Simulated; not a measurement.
# TlBiSe2, PBE with spin-orbit coupling: a self-consistent calculation at fixed positions

Program: an electronic-structure code (development build), plane waves with its own PAW datasets. The cell is a known structure type with other elements put in, then strained and with its atoms displaced. It was generated, and needn't be a real material.

## Input

Lengths are in Å, energies in eV and positions fractional. Keys for the starting density, mixing and convergence are left out.

```yaml
crystal:
  lattice:
    - [2.168403, 3.72657, 0.01999]
    - [-2.120731, 3.699046, 0.03762]
    - [-0.04721, -2.416119, 7.56952]
  atoms:
    - { symbol: Tl, position: [0.526179, 0.406155, 0.477678] }
    - { symbol: Bi, position: [0.990883, 0.989745, 0.981204] }
    - { symbol: Se, position: [0.303691, 0.227338, 0.77139] }
    - { symbol: Se, position: [0.748183, 0.698019, 0.184294] }
kpoints:
  mp_grid: { grid: [5, 5, 3], shift: [0.0, 0.5, 0.5] }
magnetization:
  noncollinear: true
  spin_orbit: true
scf:
  occupations: { method: fermi_dirac }
hamiltonian:
  pseudopotentials: { kind: paw_fr }
  xc: pbe
basis:
  ecutwfc: 420
```

## Result

- Free energy: -34858.1898 eV per cell, -8714.5474 eV per atom (its zero depends on the PAW datasets)
- Energy extrapolated to zero smearing: -34858.1870 eV per cell
- Valence electrons: 60
- k-points at the start of the run: 38
- Spin: spinor wavefunctions, with every site's spin moment under 0.01 μB

Electrons near each atom are the smooth valence density's integral over a sphere (radii in Å: Tl 1.40, Bi 1.40, Se 1.40). The spheres may overlap, only waves up to 11 Å⁻¹ are summed, and the values aren't ionic charges.

| Atom | Electrons |
|---|---|
| Tl 1 | 11.15 |
| Bi 2 | 12.70 |
| Se 3 | 14.94 |
| Se 4 | 14.94 |

Long-wave Fourier components of the smooth valence density, as its integral over the cell times exp(-iG·r), in electrons:

| h k l | d, Å | Re | Im |
|---|---|---|---|
| 0 0 1 | 7.588 | 9.74 | 1.08 |
| 0 0 2 | 3.794 | -2.83 | -1.21 |
| 1 0 0 | 3.686 | -2.98 | 2.56 |
| 1 1 -1 | 3.655 | 1.28 | -2.28 |
| 0 1 0 | 3.654 | 0.30 | -4.48 |
| 1 0 -1 | 3.548 | -5.96 | 4.13 |
| 1 1 0 | 3.546 | -6.64 | 2.78 |
| 0 1 -1 | 3.497 | -7.08 | 0.75 |
| 1 0 1 | 3.123 | 35.4 | 0.73 |
| 0 1 1 | 3.119 | 32.8 | 13.9 |
| 1 1 -2 | 3.087 | 36.0 | -4.31 |
| 1 1 1 | 2.899 | -8.95 | -4.05 |
| 1 0 -2 | 2.887 | -5.53 | 4.81 |
| 0 1 -2 | 2.847 | -8.12 | -2.84 |

This state isn't known to be the ground state.
